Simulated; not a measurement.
# ZnMg2, r2SCAN: a self-consistent calculation at fixed positions

Program: an electronic-structure code (development build), plane waves with its own PAW datasets. The cell is a known structure type with other elements put in, at an estimated volume. It was generated, and needn't be a real material.

## Input

Lengths are in Å, energies in eV and positions fractional. Keys for the starting density, mixing and convergence are left out.

```yaml
crystal:
  lattice:
    - [0.0, 3.171176, 3.171176]
    - [3.171176, 0.0, 3.171176]
    - [3.171176, 3.171176, 0.0]
  atoms:
    - { symbol: Zn, position: [0.0, 0.0, 0.0] }
    - { symbol: Mg, position: [0.25, 0.25, 0.25] }
    - { symbol: Mg, position: [0.75, 0.75, 0.75] }
kpoints:
  mp_grid: { grid: [5, 5, 5], shift: [0.0, 0.0, 0.0] }
magnetization:
  spin_polarized: false
scf:
  occupations: { method: gaussian, width: 0.0275 }
  lower_state_search: "off"
hamiltonian:
  pseudopotentials: { kind: paw }
  xc: r2scan
basis:
  ecutwfc: 500
```

## Result

- Free energy: -7178.3159 eV per cell, -2392.7720 eV per atom (its zero depends on the PAW datasets)
- Energy extrapolated to zero smearing: -7178.3144 eV per cell
- Valence electrons: 32
- k-points at the start of the run: 10
- Spin: not polarised

Electrons near each atom are the smooth valence density's integral over a sphere (radii in Å: Zn 1.40, Mg 1.40). The spheres may overlap, only waves up to 11 Å⁻¹ are summed, and the values aren't ionic charges.

| Atom | Electrons |
|---|---|
| Zn 1 | 11.39 |
| Mg 2 | 8.95 |
| Mg 3 | 8.95 |

Long-wave Fourier components of the smooth valence density, as its integral over the cell times exp(-iG·r), in electrons:

| h k l | d, Å | Re | Im |
|---|---|---|---|
| 0 0 1 | 3.662 | 9.33 | 0.00 |
| 0 1 0 | 3.662 | 9.33 | 0.00 |
| 1 0 0 | 3.662 | 9.33 | 0.00 |
| 1 1 1 | 3.662 | 9.33 | 0.00 |
| 0 1 1 | 3.171 | -5.75 | 0.00 |
| 1 0 1 | 3.171 | -5.75 | 0.00 |
| 1 1 0 | 3.171 | -5.75 | 0.00 |
| 0 1 -1 | 2.242 | 19.2 | 0.00 |
| 1 0 -1 | 2.242 | 19.2 | 0.00 |
| 1 1 2 | 2.242 | 19.2 | 0.00 |
| 1 2 1 | 2.242 | 19.2 | 0.00 |
| 1 -1 0 | 2.242 | 19.2 | 0.00 |
| 2 1 1 | 2.242 | 19.2 | 0.00 |
| 0 1 2 | 1.912 | 6.06 | 0.00 |

This state isn't known to be the ground state.
